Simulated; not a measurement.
# PtSnHf, LDA: a self-consistent calculation at fixed positions

Program: an electronic-structure code (development build), plane waves with its own PAW datasets. The cell matches entry 1522662 of the Crystallography Open Database, at 1.011 times its volume per atom.

## Input

Lengths are in Å, energies in eV and positions fractional. Keys for the starting density, mixing and convergence are left out.

```yaml
crystal:
  lattice:
    - [0.0, 3.16690659, 3.16690659]
    - [3.16690659, 0.0, 3.16690659]
    - [3.16690659, 3.16690659, 0.0]
  atoms:
    - { symbol: Pt, position: [0.5, 0.5, 0.5] }
    - { symbol: Sn, position: [0.0, 0.0, 0.0] }
    - { symbol: Hf, position: [0.25, 0.25, 0.25] }
kpoints:
  mp_grid: { grid: [5, 5, 5], shift: [0.0, 0.0, 0.0] }
magnetization:
  spin_polarized: false
scf:
  occupations: { method: fermi_dirac }
  lower_state_search: "off"
hamiltonian:
  pseudopotentials: { kind: paw }
  xc: lda
basis:
  ecutwfc: 420
```

## Result

- Free energy: -33602.1552 eV per cell, -11200.7184 eV per atom (its zero depends on the PAW datasets)
- Energy extrapolated to zero smearing: -33602.1279 eV per cell
- Valence electrons: 58
- k-points at the start of the run: 10
- Spin: not polarised

Electrons near each atom are the smooth valence density's integral over a sphere (radii in Å: Pt 1.40, Sn 1.40, Hf 1.40). The spheres may overlap, only waves up to 11 Å⁻¹ are summed, and the values aren't ionic charges.

| Atom | Electrons |
|---|---|
| Pt 1 | 17.04 |
| Sn 2 | 12.53 |
| Hf 3 | 24.27 |

Long-wave Fourier components of the smooth valence density, as its integral over the cell times exp(-iG·r), in electrons:

| h k l | d, Å | Re | Im |
|---|---|---|---|
| 1 1 1 | 3.657 | -3.20 | 19.4 |
| 0 0 1 | 3.657 | -3.20 | -19.4 |
| 0 1 0 | 3.657 | -3.20 | -19.4 |
| 1 0 0 | 3.657 | -3.20 | -19.4 |
| 0 1 1 | 3.167 | 1.90 | 0.00 |
| 1 0 1 | 3.167 | 1.90 | 0.00 |
| 1 1 0 | 3.167 | 1.90 | 0.00 |
| 1 1 2 | 2.239 | 27.4 | 0.00 |
| 1 -1 0 | 2.239 | 27.4 | 0.00 |
| 0 1 -1 | 2.239 | 27.4 | 0.00 |
| 1 0 -1 | 2.239 | 27.4 | 0.00 |
| 1 2 1 | 2.239 | 27.4 | 0.00 |
| 2 1 1 | 2.239 | 27.4 | 0.00 |
| 1 2 2 | 1.910 | -0.95 | -11.4 |

This state isn't known to be the ground state.
